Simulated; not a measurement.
# P2I4, r2SCAN: a self-consistent calculation at fixed positions

Program: an electronic-structure code (development build), plane waves with its own PAW datasets. The cell is a slab in vacuum. It was generated, and needn't be a real material.

## Input

Lengths are in Å, energies in eV and positions fractional. Keys for the starting density, mixing and convergence are left out.

```yaml
crystal:
  lattice:
    - [7.40771, 0.0, 0.0]
    - [1.072168, -7.170691, 0.0]
    - [0.0, 0.0, 12.909131]
  atoms:
    - { symbol: P, position: [0.106916, 0.209342, 0.297626] }
    - { symbol: P, position: [0.149056, 0.911969, 0.234228] }
    - { symbol: I, position: [0.781204, 0.28504, 0.240908] }
    - { symbol: I, position: [0.477886, 0.834705, 0.288946] }
    - { symbol: I, position: [0.270284, 0.34827, 0.159934] }
    - { symbol: I, position: [0.822862, 0.716261, 0.037392] }
kpoints:
  mp_grid: { grid: [3, 3, 1], shift: [0.0, 0.0, 0.0] }
magnetization:
  spin_polarized: false
scf:
  occupations: { method: fermi_dirac }
  lower_state_search: "off"
hamiltonian:
  pseudopotentials: { kind: paw }
  xc: r2scan
basis:
  ecutwfc: 500
```

## Result

- Free energy: -31628.3166 eV per cell, -5271.3861 eV per atom (its zero depends on the PAW datasets)
- Energy extrapolated to zero smearing: -31628.1903 eV per cell
- Valence electrons: 78
- k-points at the start of the run: 5
- Spin: not polarised

Electrons near each atom are the smooth valence density's integral over a sphere (radii in Å: P 1.39, I 1.40). The spheres may overlap, only waves up to 11 Å⁻¹ are summed, and the values aren't ionic charges.

| Atom | Electrons |
|---|---|
| P 1 | 4.42 |
| P 2 | 4.14 |
| I 3 | 15.04 |
| I 4 | 15.00 |
| I 5 | 15.07 |
| I 6 | 14.95 |

Long-wave Fourier components of the smooth valence density, as its integral over the cell times exp(-iG·r), in electrons:

| h k l | d, Å | Re | Im |
|---|---|---|---|
| 0 0 1 | 12.909 | 21.0 | -59.1 |
| 1 0 0 | 7.326 | -1.63 | 5.76 |
| 0 1 0 | 7.171 | -3.16 | -0.98 |
| 0 0 2 | 6.455 | -27.9 | -13.5 |
| 1 0 1 | 6.372 | 6.40 | 13.2 |
| 1 0 -1 | 6.372 | 10.7 | 0.71 |
| 0 1 1 | 6.269 | -19.9 | 4.91 |
| 0 1 -1 | 6.269 | 0.87 | 5.40 |
| 1 1 0 | 5.551 | -15.0 | -10.4 |
| 1 1 1 | 5.100 | -29.4 | 14.3 |
| 1 1 -1 | 5.100 | -2.51 | 9.40 |
| 1 0 2 | 4.843 | 7.86 | 2.51 |
| 1 0 -2 | 4.843 | 14.9 | 16.1 |
| 0 1 2 | 4.797 | -14.4 | 32.0 |

This state isn't known to be the ground state.
